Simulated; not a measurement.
# UBr4O4Rb2, a composed functional: a self-consistent calculation at fixed positions

Program: an electronic-structure code (development build), plane waves with its own PAW datasets. The cell matches entry 4326619 of the Crystallography Open Database, at 1.000 times its volume per atom. It carries a charge of +1 e.

## Input

Lengths are in Å, energies in eV and positions fractional. Keys for the starting density, mixing and convergence are left out.

```yaml
crystal:
  lattice:
    - [6.862, 0.0, 0.0]
    - [-3.18241, 6.14999, 0.0]
    - [-1.22911, -1.20631, 7.54187]
  atoms:
    - { symbol: U, position: [0.0, 0.0, 0.5] }
    - { symbol: Br, position: [0.17431, 0.39301, 0.35587] }
    - { symbol: Br, position: [0.82569, 0.60699, 0.64413] }
    - { symbol: Br, position: [0.22613, 0.23104, 0.8447] }
    - { symbol: Br, position: [0.77387, 0.76896, 0.1553] }
    - { symbol: O, position: [0.7634, 0.0281, 0.5246] }
    - { symbol: O, position: [0.2366, 0.9719, 0.4754] }
    - { symbol: O, position: [0.2535, 0.7771, 0.0685] }
    - { symbol: O, position: [0.7465, 0.2229, 0.9315] }
    - { symbol: Rb, position: [0.57143, 0.22727, 0.24637] }
    - { symbol: Rb, position: [0.42857, 0.77273, 0.75363] }
kpoints:
  mp_grid: { grid: [3, 3, 3], shift: [0.5, 0.0, 0.0] }
magnetization:
  spin_polarized: false
scf:
  occupations: { method: fermi_dirac }
  lower_state_search: "off"
hamiltonian:
  pseudopotentials: { kind: paw }
  xc: { exchange: { b88: 0.61, rpbe: 0.39 }, correlation: lyp }
total_charge: 1
basis:
  ecutwfc: 420
```

## Result

- Free energy: -34117.8743 eV per cell, -3101.6249 eV per atom (its zero depends on the PAW datasets)
- Energy extrapolated to zero smearing: -34117.4933 eV per cell
- Valence electrons: 83
- k-points at the start of the run: 14
- Spin: not polarised

Electrons near each atom are the smooth valence density's integral over a sphere (radii in Å: U 1.40, Br 1.40, O 0.95, Rb 1.40). The spheres may overlap, only waves up to 11 Å⁻¹ are summed, and the values aren't ionic charges.

| Atom | Electrons |
|---|---|
| U 1 | 12.17 |
| Br 2 | 5.95 |
| Br 3 | 5.95 |
| Br 4 | 5.90 |
| Br 5 | 5.90 |
| O 6 | 5.85 |
| O 7 | 5.85 |
| O 8 | 5.12 |
| O 9 | 5.12 |
| Rb 10 | 7.44 |
| Rb 11 | 7.44 |

Long-wave Fourier components of the smooth valence density, as the integral over the cell of the density times exp(-iG·r), in electrons:

| h k l | d, Å | Re | Im |
|---|---|---|---|
| 0 0 1 | 7.542 | -12.9 | 0.00 |
| 0 1 0 | 6.073 | 18.1 | 0.00 |
| 1 0 0 | 5.954 | 5.31 | 0.00 |
| 1 -1 0 | 5.879 | 3.69 | 0.00 |
| 1 0 -1 | 5.249 | -13.9 | 0.00 |
| 0 1 -1 | 5.144 | -8.07 | 0.00 |
| 1 -1 -1 | 4.772 | -8.17 | 0.00 |
| 1 -1 1 | 4.512 | -18.6 | 0.00 |
| 0 1 1 | 4.402 | -16.4 | 0.00 |
| 1 0 1 | 4.253 | -11.2 | 0.00 |
| 0 0 2 | 3.771 | 7.87 | 0.00 |
| 1 0 -2 | 3.546 | 6.40 | 0.00 |
| 1 1 0 | 3.498 | 8.01 | 0.00 |
| 1 1 -1 | 3.473 | -11.5 | 0.00 |

This state isn't known to be the ground state.
